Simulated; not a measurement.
# O2Dy2I2, a composed functional: a self-consistent calculation at fixed positions

Program: an electronic-structure code (development build), plane waves with its own PAW datasets. The cell is a known structure type with other elements put in, at an estimated volume. It was generated, and needn't be a real material.

## Input

Lengths are in Å, energies in eV and positions fractional. Keys for the starting density, mixing and convergence are left out.

```yaml
crystal:
  lattice:
    - [4.135097, 0.0, 0.0]
    - [0.0, 4.135097, 0.0]
    - [0.0, 0.0, 9.383842]
  atoms:
    - { symbol: O, position: [0.0, 0.0, 0.0] }
    - { symbol: O, position: [0.5, 0.5, 0.0] }
    - { symbol: Dy, position: [0.0, 0.5, 0.1311], spin: 5.0 }
    - { symbol: Dy, position: [0.5, 0.0, 0.8689], spin: -5.0 }
    - { symbol: I, position: [0.0, 0.5, 0.6699] }
    - { symbol: I, position: [0.5, 0.0, 0.3301] }
kpoints:
  mp_grid: { grid: [4, 4, 2], shift: [0, 0, 0] }
magnetization:
  spin_polarized: true
scf:
  occupations: { method: fermi_dirac }
hamiltonian:
  pseudopotentials: { kind: paw }
  xc:
    exchange: pbe
    correlation: pbe
    exx: { coeff: 0.381, omega: 0.288 }
basis:
  ecutwfc: 420
```

## Result

- Free energy: -37399.8503 eV per cell, -6233.3084 eV per atom (its zero depends on the PAW datasets)
- Energy extrapolated to zero smearing: -37399.8503 eV per cell
- Valence electrons: 86
- k-points at the start of the run: 12
- Spin: collinear
- Total spin moment of the cell: about 0.0 μB

Electrons near each atom are the smooth valence density's integral over a sphere (radii in Å: O 0.95, Dy 1.40, I 1.40). The spheres may overlap, only waves up to 11 Å⁻¹ are summed, and the values aren't ionic charges. The spin moments are the program's own, from other spheres that don't overlap.

| Atom | Electrons | Spin moment, μB |
|---|---|---|
| O 1 | 5.69 | 0.00 |
| O 2 | 5.69 | 0.00 |
| Dy 3 | 17.47 | 4.98 |
| Dy 4 | 17.47 | -4.98 |
| I 5 | 15.13 | 0.01 |
| I 6 | 15.13 | -0.01 |

Long-wave Fourier components of the smooth valence density, as its integral over the cell times exp(-iG·r), in electrons:

| h k l | d, Å | Re | Im |
|---|---|---|---|
| 0 0 1 | 9.384 | 21.7 | 0.00 |
| 0 0 2 | 4.692 | -5.64 | 0.00 |
| 0 1 1 | 3.784 | 0.00 | -0.27 |
| 0 1 -1 | 3.784 | 0.00 | 0.27 |
| 1 0 1 | 3.784 | 0.00 | 0.27 |
| 1 0 -1 | 3.784 | 0.00 | -0.27 |
| 0 0 3 | 3.128 | 10.2 | 0.00 |
| 0 1 2 | 3.102 | 0.00 | 43.0 |
| 0 1 -2 | 3.102 | 0.00 | -43.0 |
| 1 0 2 | 3.102 | 0.00 | -43.0 |
| 1 0 -2 | 3.102 | 0.00 | 43.0 |
| 1 1 0 | 2.924 | -35.1 | 0.00 |
| 1 -1 0 | 2.924 | -35.1 | 0.00 |
| 1 1 1 | 2.792 | 1.80 | 0.00 |

This state isn't known to be the ground state. An open f shell has many self-consistent states, and a run often ends in a higher one.
